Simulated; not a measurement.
# Ni10Dy2, PBE: a self-consistent calculation at fixed positions

Program: an electronic-structure code (development build), plane waves with its own PAW datasets. The cell matches entry 2310321 of the Crystallography Open Database, at 0.973 times its volume per atom.

## Input

Lengths are in Å, energies in eV and positions fractional. Keys for the starting density, mixing and convergence are left out.

```yaml
crystal:
  lattice:
    - [4.82400983, 0.0, 0.0]
    - [-4.82400983, 8.3554347, 0.0]
    - [0.0, 0.0, 3.93232595]
  atoms:
    - { symbol: Ni, position: [0.5, 0.0, 0.5], spin: 2.0 }
    - { symbol: Ni, position: [0.5, 0.5, 0.5], spin: 2.0 }
    - { symbol: Ni, position: [0.5, 0.25, 0.5], spin: 2.0 }
    - { symbol: Ni, position: [0.5, 0.75, 0.5], spin: 2.0 }
    - { symbol: Ni, position: [0.0, 0.25, 0.5], spin: 2.0 }
    - { symbol: Ni, position: [0.0, 0.75, 0.5], spin: 2.0 }
    - { symbol: Dy, position: [0.0, 0.0, 0.0], spin: 5.0 }
    - { symbol: Dy, position: [0.0, 0.5, 0.0], spin: 5.0 }
    - { symbol: Ni, position: [0.3333, 0.33335, 0.0], spin: 2.0 }
    - { symbol: Ni, position: [0.3333, 0.83335, 0.0], spin: 2.0 }
    - { symbol: Ni, position: [0.6666, 0.16665, 0.0], spin: 2.0 }
    - { symbol: Ni, position: [0.6666, 0.66665, 0.0], spin: 2.0 }
kpoints:
  mp_grid: { grid: [4, 2, 5], shift: [0.0, 0.0, 0.5] }
magnetization:
  spin_polarized: true
scf:
  occupations: { method: fermi_dirac }
hamiltonian:
  pseudopotentials: { kind: paw }
  xc: pbe
basis:
  ecutwfc: 420
```

## Result

- Free energy: -79611.6231 eV per cell, -6634.3019 eV per atom (its zero depends on the PAW datasets)
- Energy extrapolated to zero smearing: -79611.2545 eV per cell
- Valence electrons: 220
- k-points at the start of the run: 22 (the crystal's symmetry wasn't imposed)
- Spin: collinear

Electrons near each atom are the smooth valence density's integral over a sphere (radii in Å: Ni 1.38, Dy 1.40). The spheres may overlap, only waves up to 11 Å⁻¹ are summed, and the values aren't ionic charges. The spin moments are the program's own, from other spheres that don't overlap.

| Atom | Electrons | Spin moment, μB |
|---|---|---|
| Ni 1 | 17.98 | 0.34 |
| Ni 2 | 17.98 | 0.34 |
| Ni 3 | 17.98 | 0.34 |
| Ni 4 | 17.98 | 0.34 |
| Ni 5 | 17.98 | 0.34 |
| Ni 6 | 17.98 | 0.34 |
| Dy 7 | 17.95 | 4.77 |
| Dy 8 | 17.95 | 4.77 |
| Ni 9 | 17.96 | 0.33 |
| Ni 10 | 17.96 | 0.33 |
| Ni 11 | 17.96 | 0.33 |
| Ni 12 | 17.96 | 0.33 |

Long-wave Fourier components of the smooth valence density, as its integral over the cell times exp(-iG·r), in electrons:

| h k l | d, Å | Re | Im |
|---|---|---|---|
| 0 2 0 | 4.178 | -31.2 | 0.00 |
| 1 0 0 | 4.178 | -31.2 | -0.01 |
| 1 -2 0 | 4.178 | -31.2 | -0.01 |
| 0 0 1 | 3.932 | -0.55 | 0.00 |
| 0 2 1 | 2.863 | 24.3 | 0.00 |
| 0 2 -1 | 2.863 | 24.3 | 0.00 |
| 1 0 1 | 2.863 | 24.3 | -0.01 |
| 1 0 -1 | 2.863 | 24.3 | -0.01 |
| 1 -2 1 | 2.863 | 24.3 | -0.01 |
| 1 -2 -1 | 2.863 | 24.3 | -0.01 |
| 1 2 0 | 2.412 | 44.8 | 0.02 |
| 1 -4 0 | 2.412 | 44.8 | 0.02 |
| 2 -2 0 | 2.412 | 44.8 | 0.03 |
| 0 4 0 | 2.089 | 61.1 | 0.00 |

This state isn't known to be the ground state. An open f shell has many self-consistent states, and a run often ends in a higher one.
